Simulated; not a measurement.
# Ga4Ti2Er, a composed functional: a self-consistent calculation at fixed positions

Program: an electronic-structure code (development build), plane waves with its own PAW datasets. The cell is strained, with displaced atoms. It was generated, and needn't be a real material.

## Input

Lengths are in Å, energies in eV and positions fractional. Keys for the starting density, mixing and convergence are left out.

```yaml
crystal:
  lattice:
    - [0.008956, 0.062271, 5.626401]
    - [3.463423, -3.427115, 2.78052]
    - [3.353334, 3.325981, -2.76954]
  atoms:
    - { symbol: Ga, position: [0.303681, 0.980156, 0.622298] }
    - { symbol: Ga, position: [0.338732, 0.389871, 0.000562] }
    - { symbol: Ga, position: [0.725313, 0.005428, 0.362814] }
    - { symbol: Ga, position: [0.677568, 0.586911, 0.985002] }
    - { symbol: Ti, position: [0.768627, 0.450268, 0.459393] }
    - { symbol: Ti, position: [0.266544, 0.484978, 0.492463] }
    - { symbol: Er, position: [0.005993, 0.012971, 0.001451] }
kpoints:
  mp_grid: { grid: [4, 4, 4], shift: [0.5, 0.5, 0.5] }
magnetization:
  spin_polarized: false
scf:
  occupations: { method: fermi_dirac, width: 0.0133 }
  lower_state_search: standard
hamiltonian:
  pseudopotentials: { kind: paw }
  xc: { exchange: r2scan, correlation: pbesol }
basis:
  ecutwfc: 500
```

## Result

- Free energy: -32307.7889 eV per cell, -4615.3984 eV per atom (its zero depends on the PAW datasets)
- Energy extrapolated to zero smearing: -32307.7784 eV per cell
- Valence electrons: 98
- k-points at the start of the run: 32
- Spin: not polarised

Electrons near each atom are the smooth valence density's integral over a sphere (radii in Å: Ga 1.40, Ti 1.40, Er 1.40). The spheres may overlap, only waves up to 11 Å⁻¹ are summed, and the values aren't ionic charges.

| Atom | Electrons |
|---|---|
| Ga 1 | 12.14 |
| Ga 2 | 12.27 |
| Ga 3 | 12.19 |
| Ga 4 | 12.25 |
| Ti 5 | 10.91 |
| Ti 6 | 10.75 |
| Er 7 | 19.94 |

Long-wave Fourier components of the smooth valence density, as its integral over the cell times exp(-iG·r), in electrons:

| h k l | d, Å | Re | Im |
|---|---|---|---|
| 0 1 0 | 4.891 | 3.36 | -5.78 |
| 0 0 1 | 4.748 | 6.12 | -2.78 |
| 1 0 0 | 4.386 | 2.11 | 0.36 |
| 1 1 0 | 4.346 | 13.5 | -1.83 |
| 1 0 -1 | 4.330 | -5.32 | 2.53 |
| 1 1 -1 | 4.291 | 1.14 | -0.64 |
| 0 1 1 | 3.407 | -0.48 | 0.79 |
| 0 1 -1 | 3.406 | 4.05 | -0.70 |
| 2 1 -1 | 2.813 | 33.0 | -3.98 |
| 1 -1 0 | 2.725 | 21.9 | -0.06 |
| 1 -1 -1 | 2.712 | 23.0 | -1.65 |
| 1 2 0 | 2.697 | 20.4 | -2.47 |
| 1 2 -1 | 2.683 | 15.2 | -1.21 |
| 1 0 1 | 2.679 | 20.6 | -1.19 |

This state isn't known to be the ground state.
